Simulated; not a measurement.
# AuPbNd, PBE: a self-consistent calculation at fixed positions

Program: an electronic-structure code (development build), plane waves with its own PAW datasets. The cell is a known structure type with other elements put in, then strained and with its atoms displaced. It was generated, and needn't be a real material.

## Input

Lengths are in Å, energies in eV and positions fractional. Keys for the starting density, mixing and convergence are left out.

```yaml
crystal:
  lattice:
    - [0.164083, 3.611358, 3.410309]
    - [3.416833, 0.178483, 3.395909]
    - [3.513231, 3.693357, 0.082085]
  atoms:
    - { symbol: Au, position: [0.256263, 0.266493, 0.250465] }
    - { symbol: Pb, position: [0.978158, 0.017101, 0.050353] }
    - { symbol: Nd, position: [0.500296, 0.49347, 0.472168] }
kpoints:
  mp_grid: { grid: [5, 5, 5], shift: [0.5, 0.0, 0.5] }
magnetization:
  spin_polarized: false
scf:
  occupations: { method: fermi_dirac }
  lower_state_search: "off"
hamiltonian:
  pseudopotentials: { kind: paw }
  xc: pbe
basis:
  ecutwfc: 420
```

## Result

- Free energy: -32386.6267 eV per cell, -10795.5422 eV per atom (its zero depends on the PAW datasets)
- Energy extrapolated to zero smearing: -32386.3196 eV per cell
- Valence electrons: 47
- k-points at the start of the run: 63
- Spin: not polarised

Electrons near each atom are the smooth valence density's integral over a sphere (radii in Å: Au 1.40, Pb 1.40, Nd 1.40). The spheres may overlap, only waves up to 11 Å⁻¹ are summed, and the values aren't ionic charges.

| Atom | Electrons |
|---|---|
| Au 1 | 17.99 |
| Pb 2 | 12.17 |
| Nd 3 | 11.58 |

Long-wave Fourier components of the smooth valence density, as its integral over the cell times exp(-iG·r), in electrons:

| h k l | d, Å | Re | Im |
|---|---|---|---|
| 1 1 1 | 4.123 | 2.78 | 9.73 |
| 0 0 1 | 3.994 | 0.42 | -18.9 |
| 1 0 0 | 3.873 | 0.21 | -12.8 |
| 0 1 0 | 3.856 | -0.66 | -15.3 |
| 1 0 1 | 3.554 | 3.09 | 0.37 |
| 0 1 1 | 3.376 | 2.12 | -0.47 |
| 1 1 0 | 3.361 | 3.09 | 2.33 |
| 1 1 2 | 2.544 | 19.6 | -2.96 |
| 2 1 1 | 2.475 | 20.0 | -1.59 |
| 0 1 -1 | 2.410 | 19.5 | -0.38 |
| 1 2 1 | 2.404 | 18.6 | -3.24 |
| 1 -1 0 | 2.361 | 18.9 | 1.72 |
| 1 0 -1 | 2.360 | 18.4 | 1.28 |
| 2 1 2 | 2.189 | -0.77 | -11.6 |

This state isn't known to be the ground state.
